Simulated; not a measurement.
# Pd3S8F2, a composed functional: a self-consistent calculation at fixed positions

Program: an electronic-structure code (development build), plane waves with its own PAW datasets. The cell is a slab in vacuum. It was generated, and needn't be a real material.

## Input

Lengths are in Å, energies in eV and positions fractional. Keys for the starting density, mixing and convergence are left out.

```yaml
crystal:
  lattice:
    - [6.639942, 0.0, 0.0]
    - [-3.21973, -8.990818, 0.0]
    - [0.0, 0.0, 20.58892167]
  atoms:
    - { symbol: Pd, position: [0.430436, 0.116749, 0.45255624] }
    - { symbol: Pd, position: [0.776201, 0.314906, 0.55387636] }
    - { symbol: Pd, position: [0.264038, 0.301888, 0.55978357] }
    - { symbol: S, position: [0.898158, 0.551386, 0.58360691] }
    - { symbol: S, position: [0.052661, 0.36121, 0.48332324] }
    - { symbol: S, position: [0.375465, 0.547548, 0.58697644] }
    - { symbol: S, position: [0.654974, 0.071221, 0.52843561] }
    - { symbol: S, position: [0.167678, 0.067482, 0.52276331] }
    - { symbol: S, position: [0.790776, 0.850368, 0.41284338] }
    - { symbol: F, position: [0.133769, 0.550658, 0.52748251] }
    - { symbol: F, position: [0.405827, 0.073837, 0.58715662] }
    - { symbol: S, position: [0.217857, 0.70366, 0.46892905] }
    - { symbol: S, position: [0.617523, 0.492068, 0.43399433] }
kpoints:
  mp_grid: { grid: [3, 2, 1], shift: [0.0, 0.5, 0.0] }
magnetization:
  spin_polarized: false
scf:
  occupations: { method: cold, width: 0.0914 }
  lower_state_search: "off"
hamiltonian:
  pseudopotentials: { kind: paw }
  xc: { exchange: { b88: 0.12, slater: 0.88 }, correlation: pbe }
efield:
  axis: 3
  dipole_correction: true
  amplitude: 0.041
basis:
  ecutwfc: 420
```

## Result

- Free energy: -28875.7207 eV per cell, -2221.2093 eV per atom (its zero depends on the PAW datasets)
- Energy extrapolated to zero smearing: -28875.7174 eV per cell
- Valence electrons: 116
- k-points at the start of the run: 3
- Spin: not polarised

Electrons near each atom are the smooth valence density's integral over a sphere (radii in Å: Pd 1.40, S 1.32, F 0.96). The spheres may overlap, only waves up to 11 Å⁻¹ are summed, and the values aren't ionic charges.

| Atom | Electrons |
|---|---|
| Pd 1 | 17.23 |
| Pd 2 | 17.50 |
| Pd 3 | 17.41 |
| S 4 | 5.16 |
| S 5 | 5.26 |
| S 6 | 5.07 |
| S 7 | 5.20 |
| S 8 | 5.29 |
| S 9 | 4.68 |
| F 10 | 6.72 |
| F 11 | 6.57 |
| S 12 | 5.00 |
| S 13 | 4.69 |

Long-wave Fourier components of the smooth valence density, as its integral over the cell times exp(-iG·r), in electrons:

| h k l | d, Å | Re | Im |
|---|---|---|---|
| 0 0 1 | 20.589 | -107 | 12.7 |
| 0 0 2 | 10.294 | 82.5 | -22.2 |
| 0 1 0 | 8.991 | -7.75 | -39.9 |
| 0 1 1 | 8.239 | 17.5 | 29.5 |
| 0 1 -1 | 8.239 | -3.88 | 45.9 |
| 0 0 3 | 6.863 | -50.0 | 26.3 |
| 0 1 2 | 6.772 | -23.4 | -17.1 |
| 0 1 -2 | 6.772 | 14.5 | -45.9 |
| 1 0 0 | 6.251 | -11.1 | -14.4 |
| 1 -1 0 | 6.206 | -14.3 | -14.1 |
| 1 0 1 | 5.982 | 14.0 | 16.6 |
| 1 0 -1 | 5.982 | 5.37 | 11.3 |
| 1 -1 1 | 5.942 | 12.2 | 9.40 |
| 1 -1 -1 | 5.942 | 16.5 | 16.1 |

This state isn't known to be the ground state.
